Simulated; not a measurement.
# Si2Os2Nd, r2SCAN: a self-consistent calculation at fixed positions

Program: an electronic-structure code (development build), plane waves with its own PAW datasets. The cell matches entry 1538246 of the Crystallography Open Database, at 0.981 times its volume per atom.

## Input

Lengths are in Å, energies in eV and positions fractional. Keys for the starting density, mixing and convergence are left out.

```yaml
crystal:
  lattice:
    - [0.0, 4.136854, 0.0]
    - [4.136854, 0.0, 0.0]
    - [2.068427, 2.068427, -4.907589]
  atoms:
    - { symbol: Si, position: [0.375, 0.375, 0.25] }
    - { symbol: Si, position: [0.625, 0.625, 0.75] }
    - { symbol: Os, position: [0.75, 0.25, 0.5] }
    - { symbol: Os, position: [0.25, 0.75, 0.5] }
    - { symbol: Nd, position: [0.0, 0.0, 0.0] }
kpoints:
  mp_grid: { grid: [5, 5, 4], shift: [0.5, 0.5, 0.0] }
magnetization:
  spin_polarized: false
scf:
  occupations: { method: fermi_dirac }
  lower_state_search: standard
hamiltonian:
  pseudopotentials: { kind: paw }
  xc: r2scan
basis:
  ecutwfc: 500
```

## Result

- Free energy: -31419.8372 eV per cell, -6283.9674 eV per atom (its zero depends on the PAW datasets)
- Energy extrapolated to zero smearing: -31419.6778 eV per cell
- Valence electrons: 54
- k-points at the start of the run: 33
- Spin: not polarised

Electrons near each atom are the smooth valence density's integral over a sphere (radii in Å: Si 1.40, Os 1.40, Nd 1.40). The spheres may overlap, only waves up to 11 Å⁻¹ are summed, and the values aren't ionic charges.

| Atom | Electrons |
|---|---|
| Si 1 | 4.11 |
| Si 2 | 4.11 |
| Os 3 | 15.15 |
| Os 4 | 15.15 |
| Nd 5 | 11.54 |

Long-wave Fourier components of the smooth valence density, as its integral over the cell times exp(-iG·r), in electrons:

| h k l | d, Å | Re | Im |
|---|---|---|---|
| 0 0 1 | 4.908 | -15.6 | 0.00 |
| 0 1 0 | 3.812 | 5.85 | 0.00 |
| 0 1 1 | 3.812 | 5.85 | 0.00 |
| 1 0 0 | 3.812 | 5.85 | 0.00 |
| 1 0 1 | 3.812 | 5.85 | 0.00 |
| 1 1 1 | 2.925 | -9.49 | 0.00 |
| 1 -1 0 | 2.925 | -9.49 | 0.00 |
| 0 1 2 | 2.566 | 6.08 | 0.00 |
| 0 1 -1 | 2.566 | 6.08 | 0.00 |
| 1 0 2 | 2.566 | 6.08 | 0.00 |
| 1 0 -1 | 2.566 | 6.08 | 0.00 |
| 1 1 0 | 2.513 | 19.7 | 0.00 |
| 1 1 2 | 2.513 | 19.7 | 0.00 |
| 1 -1 1 | 2.513 | 19.7 | 0.00 |

This state isn't known to be the ground state.
